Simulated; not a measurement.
# Dy2Te2, a composed functional: a self-consistent calculation at fixed positions

Program: an electronic-structure code (development build), plane waves with its own PAW datasets. The cell is strained, with displaced atoms. It was generated, and needn't be a real material.

## Input

Lengths are in Å, energies in eV and positions fractional. Keys for the starting density, mixing and convergence are left out.

```yaml
crystal:
  lattice:
    - [-3.129015, 0.021522, 3.150993]
    - [3.137956, -0.016491, 3.159934]
    - [-0.038012, 6.295357, 0.005031]
  atoms:
    - { symbol: Dy, position: [0.02399, 0.943118, 0.016177] }
    - { symbol: Dy, position: [0.533986, 0.445849, 0.471318] }
    - { symbol: Te, position: [0.952327, 0.036672, 0.479721] }
    - { symbol: Te, position: [0.514038, 0.463863, 0.018718] }
kpoints:
  mp_grid: { grid: [4, 4, 3], shift: [0.5, 0.5, 0.0] }
magnetization:
  spin_polarized: false
scf:
  occupations: { method: fermi_dirac }
  lower_state_search: "off"
hamiltonian:
  pseudopotentials: { kind: paw }
  xc: { exchange: b88, correlation: lda }
basis:
  ecutwfc: 420
```

## Result

- Free energy: -35545.2329 eV per cell, -8886.3082 eV per atom (its zero depends on the PAW datasets)
- Energy extrapolated to zero smearing: -35544.7284 eV per cell
- Valence electrons: 72
- k-points at the start of the run: 24
- Spin: not polarised

Electrons near each atom are the smooth valence density's integral over a sphere (radii in Å: Dy 1.40, Te 1.40). The spheres may overlap, only waves up to 11 Å⁻¹ are summed, and the values aren't ionic charges.

| Atom | Electrons |
|---|---|
| Dy 1 | 17.94 |
| Dy 2 | 18.08 |
| Te 3 | 14.45 |
| Te 4 | 14.39 |

Long-wave Fourier components of the smooth valence density, as its integral over the cell times exp(-iG·r), in electrons:

| h k l | d, Å | Re | Im |
|---|---|---|---|
| 0 0 1 | 6.295 | 0.20 | -8.40 |
| 0 1 0 | 4.453 | -0.11 | -5.41 |
| 1 0 0 | 4.440 | -0.34 | 5.75 |
| 0 1 -1 | 3.648 | 6.29 | 8.84 |
| 1 0 1 | 3.645 | 7.38 | -6.41 |
| 0 1 1 | 3.623 | 4.37 | 10.7 |
| 1 0 -1 | 3.612 | 5.67 | -8.43 |
| 1 1 0 | 3.155 | 45.7 | 6.43 |
| 0 0 2 | 3.147 | 44.4 | 2.18 |
| 1 -1 0 | 3.133 | 40.5 | -11.4 |
| 1 1 1 | 2.823 | 0.65 | -4.03 |
| 1 1 -1 | 2.819 | -0.88 | 7.20 |
| 1 -1 1 | 2.819 | -0.27 | -11.8 |
| 1 -1 -1 | 2.792 | 2.72 | -1.84 |

This state isn't known to be the ground state.
